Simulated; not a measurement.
# Bi4Sm2Au2Ga2CdS4, r2SCAN: a self-consistent calculation at fixed positions

Program: an electronic-structure code (development build), plane waves with its own PAW datasets. The cell is a stack of two films. It was generated, and needn't be a real material.

## Input

Lengths are in Å, energies in eV and positions fractional. Keys for the starting density, mixing and convergence are left out.

```yaml
crystal:
  lattice:
    - [5.032287, 0.043957, 0.041631]
    - [0.043957, 5.035789, -0.016716]
    - [0.120683, -0.048458, 14.665167]
  atoms:
    - { symbol: Bi, position: [0.65219, 0.17165, 0.10705] }
    - { symbol: Bi, position: [0.130418, 0.661454, 0.296718] }
    - { symbol: Sm, position: [0.145103, 0.647152, 0.059431] }
    - { symbol: Sm, position: [0.60862, 0.137608, 0.334464] }
    - { symbol: Bi, position: [0.139542, 0.148415, 0.479568] }
    - { symbol: Bi, position: [0.627067, 0.619925, 0.473144] }
    - { symbol: Au, position: [0.140317, 0.12277, 0.194625] }
    - { symbol: Au, position: [0.665677, 0.666165, 0.198741] }
    - { symbol: Ga, position: [0.774478, 0.743839, 0.930556] }
    - { symbol: Ga, position: [0.81766, 0.228895, 0.717069] }
    - { symbol: Cd, position: [0.313034, 0.264434, 0.931592] }
    - { symbol: S, position: [0.570449, 0.50186, 0.81884] }
    - { symbol: S, position: [0.522358, 0.007989, 0.634832] }
    - { symbol: S, position: [0.062244, 0.968124, 0.807116] }
    - { symbol: S, position: [0.09645, 0.492225, 0.631481] }
kpoints:
  mp_grid: { grid: [4, 4, 2], shift: [0.5, 0.5, 0.0] }
magnetization:
  spin_polarized: false
scf:
  occupations: { method: fermi_dirac }
  lower_state_search: standard
hamiltonian:
  pseudopotentials: { kind: paw }
  xc: r2scan
basis:
  ecutwfc: 500
```

## Result

- Free energy: -111952.9987 eV per cell, -7463.5332 eV per atom (its zero depends on the PAW datasets)
- Energy extrapolated to zero smearing: -111952.8092 eV per cell
- Valence electrons: 200
- k-points at the start of the run: 16
- Spin: not polarised

Electrons near each atom are the smooth valence density's integral over a sphere (radii in Å: Bi 1.40, Sm 1.40, Au 1.40, Ga 1.40, Cd 1.40, S 1.32). The spheres may overlap, only waves up to 11 Å⁻¹ are summed, and the values aren't ionic charges.

| Atom | Electrons |
|---|---|
| Bi 1 | 12.93 |
| Bi 2 | 12.92 |
| Sm 3 | 13.77 |
| Sm 4 | 13.74 |
| Bi 5 | 12.74 |
| Bi 6 | 12.73 |
| Au 7 | 17.99 |
| Au 8 | 17.99 |
| Ga 9 | 12.01 |
| Ga 10 | 12.31 |
| Cd 11 | 18.81 |
| S 12 | 5.40 |
| S 13 | 5.19 |
| S 14 | 5.29 |
| S 15 | 5.14 |

Long-wave Fourier components of the smooth valence density, as its integral over the cell times exp(-iG·r), in electrons:

| h k l | d, Å | Re | Im |
|---|---|---|---|
| 0 0 1 | 14.663 | 20.6 | -35.9 |
| 0 0 2 | 7.332 | -6.41 | -1.42 |
| 0 1 0 | 5.035 | 1.18 | -15.0 |
| 1 0 0 | 5.031 | -0.38 | 3.60 |
| 0 0 3 | 4.888 | -12.7 | 12.5 |
| 1 0 1 | 4.783 | -3.20 | -4.46 |
| 0 1 -1 | 4.772 | -18.0 | 6.01 |
| 0 1 1 | 4.752 | 9.18 | -1.03 |
| 1 0 -1 | 4.735 | 4.78 | -9.67 |
| 1 0 2 | 4.181 | -1.38 | -24.5 |
| 0 1 -2 | 4.164 | -8.52 | 5.32 |
| 0 1 2 | 4.137 | -9.70 | -0.01 |
| 1 0 -2 | 4.117 | -12.1 | -5.64 |
| 0 0 4 | 3.666 | 8.30 | 31.8 |

This state isn't known to be the ground state.
